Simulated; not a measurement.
# La3Mg3Au3, a composed functional: a self-consistent calculation at fixed positions

Program: an electronic-structure code (development build), plane waves with its own PAW datasets. The cell is strained, with displaced atoms. It was generated, and needn't be a real material.

## Input

Lengths are in Å, energies in eV and positions fractional. Keys for the starting density, mixing and convergence are left out.

```yaml
crystal:
  lattice:
    - [7.797615, 0.065274, 0.034722]
    - [-3.842279, 6.831401, -0.002841]
    - [0.018946, 0.009149, 4.380856]
  atoms:
    - { symbol: La, position: [0.587311, 0.996171, 0.999561] }
    - { symbol: La, position: [0.403468, 0.405621, 0.997169] }
    - { symbol: La, position: [0.991389, 0.585532, 0.008198] }
    - { symbol: Mg, position: [0.243393, 0.010356, 0.488258] }
    - { symbol: Mg, position: [0.755806, 0.761032, 0.496197] }
    - { symbol: Mg, position: [0.996846, 0.24587, 0.503986] }
    - { symbol: Au, position: [0.341561, 0.666764, 0.502327] }
    - { symbol: Au, position: [0.675561, 0.339148, 0.492078] }
    - { symbol: Au, position: [0.000786, 0.998781, 0.988204] }
kpoints:
  mp_grid: { grid: [3, 3, 4], shift: [0.0, 0.0, 0.0] }
magnetization:
  spin_polarized: false
scf:
  occupations: { method: tetrahedron }
  lower_state_search: "off"
hamiltonian:
  pseudopotentials: { kind: paw }
  xc: { exchange: { rpbe: 0.14, rpw86: 0.86 }, correlation: lda }
basis:
  ecutwfc: 420
```

## Result

- Free energy: -64875.3905 eV per cell, -7208.3767 eV per atom (its zero depends on the PAW datasets)
- Valence electrons: 120
- k-points at the start of the run: 19
- Spin: not polarised

Electrons near each atom are the smooth valence density's integral over a sphere (radii in Å: La 1.40, Mg 1.40, Au 1.40). The spheres may overlap, only waves up to 11 Å⁻¹ are summed, and the values aren't ionic charges.

| Atom | Electrons |
|---|---|
| La 1 | 8.21 |
| La 2 | 8.22 |
| La 3 | 8.21 |
| Mg 4 | 8.96 |
| Mg 5 | 8.96 |
| Mg 6 | 8.97 |
| Au 7 | 17.92 |
| Au 8 | 17.93 |
| Au 9 | 17.91 |

Long-wave Fourier components of the smooth valence density, as its integral over the cell times exp(-iG·r), in electrons:

| h k l | d, Å | Re | Im |
|---|---|---|---|
| 0 1 0 | 6.863 | 3.46 | -0.36 |
| 1 0 0 | 6.828 | 4.05 | 1.07 |
| 1 -1 0 | 6.732 | 4.83 | 0.71 |
| 0 0 1 | 4.381 | -20.3 | -0.22 |
| 1 1 0 | 3.975 | 26.9 | -5.99 |
| 1 -2 0 | 3.918 | 29.7 | -4.57 |
| 2 -1 0 | 3.898 | 27.7 | -0.10 |
| 1 0 1 | 3.703 | 15.9 | 0.09 |
| 0 1 1 | 3.700 | 15.6 | 1.11 |
| 0 1 -1 | 3.686 | 16.0 | -0.65 |
| 1 -1 1 | 3.681 | 13.2 | 0.37 |
| 1 0 -1 | 3.671 | 14.9 | -1.95 |
| 1 -1 -1 | 3.662 | 16.5 | -2.34 |
| 0 2 0 | 3.432 | 2.40 | 0.81 |

This state isn't known to be the ground state.
